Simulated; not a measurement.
# Re2Pb2Cl2O8, PBE: a self-consistent calculation at fixed positions

Program: an electronic-structure code (development build), plane waves with its own PAW datasets. The cell is strained, with displaced atoms. It was generated, and needn't be a real material.

## Input

Lengths are in Å, energies in eV and positions fractional. Keys for the starting density, mixing and convergence are left out.

```yaml
crystal:
  lattice:
    - [5.784246, -0.034247, 0.191545]
    - [-0.056911, 9.8276, -0.275879]
    - [0.150592, -0.13052, 4.550659]
  atoms:
    - { symbol: Re, position: [0.997803, 0.138504, 0.245965] }
    - { symbol: Re, position: [0.511495, 0.87147, 0.743951] }
    - { symbol: Pb, position: [0.501172, 0.322581, 0.717685] }
    - { symbol: Pb, position: [0.995891, 0.684344, 0.209244] }
    - { symbol: Cl, position: [0.5057, 0.540087, 0.180848] }
    - { symbol: Cl, position: [0.001563, 0.459528, 0.65398] }
    - { symbol: O, position: [0.994958, 0.959854, 0.146987] }
    - { symbol: O, position: [0.500307, 0.046312, 0.642868] }
    - { symbol: O, position: [0.262716, 0.217346, 0.12989] }
    - { symbol: O, position: [0.261095, 0.772268, 0.640109] }
    - { symbol: O, position: [0.75093, 0.225798, 0.141412] }
    - { symbol: O, position: [0.749747, 0.775443, 0.633825] }
    - { symbol: O, position: [0.004425, 0.131003, 0.617137] }
    - { symbol: O, position: [0.505804, 0.859677, 0.121023] }
kpoints:
  mp_grid: { grid: [3, 2, 4], shift: [0.5, 0.5, 0.5] }
magnetization:
  spin_polarized: false
scf:
  occupations: { method: gaussian, width: 0.1061 }
  lower_state_search: "off"
hamiltonian:
  pseudopotentials: { kind: paw }
  xc: pbe
total_charge: -1
basis:
  ecutwfc: 420
```

## Result

- Free energy: -52240.7033 eV per cell, -3731.4788 eV per atom (its zero depends on the PAW datasets)
- Energy extrapolated to zero smearing: -52240.6664 eV per cell
- Valence electrons: 121
- k-points at the start of the run: 12
- Spin: not polarised

Electrons near each atom are the smooth valence density's integral over a sphere (radii in Å: Re 1.40, Pb 1.40, Cl 1.28, O 0.95). The spheres may overlap, only waves up to 11 Å⁻¹ are summed, and the values aren't ionic charges.

| Atom | Electrons |
|---|---|
| Re 1 | 15.41 |
| Re 2 | 15.38 |
| Pb 3 | 11.72 |
| Pb 4 | 11.72 |
| Cl 5 | 6.20 |
| Cl 6 | 6.19 |
| O 7 | 5.69 |
| O 8 | 5.68 |
| O 9 | 5.73 |
| O 10 | 5.68 |
| O 11 | 5.71 |
| O 12 | 5.81 |
| O 13 | 5.78 |
| O 14 | 5.75 |

Long-wave Fourier components of the smooth valence density, as its integral over the cell times exp(-iG·r), in electrons:

| h k l | d, Å | Re | Im |
|---|---|---|---|
| 0 1 0 | 9.815 | 17.8 | -0.29 |
| 1 0 0 | 5.775 | -0.83 | 1.80 |
| 1 -1 0 | 4.997 | 0.94 | 6.19 |
| 1 1 0 | 4.958 | -0.85 | -5.39 |
| 0 2 0 | 4.908 | -19.0 | -0.27 |
| 0 0 1 | 4.538 | -0.51 | -0.45 |
| 0 1 -1 | 4.210 | 4.74 | -1.48 |
| 0 1 1 | 4.034 | -3.98 | -1.07 |
| 1 -2 0 | 3.756 | 1.09 | 32.8 |
| 1 2 0 | 3.723 | -1.75 | -33.0 |
| 1 0 1 | 3.688 | -0.52 | -29.5 |
| 1 -1 1 | 3.512 | 3.72 | -16.2 |
| 1 0 -1 | 3.459 | -1.41 | 28.3 |
| 0 2 -1 | 3.429 | 26.8 | -0.78 |

This state isn't known to be the ground state.
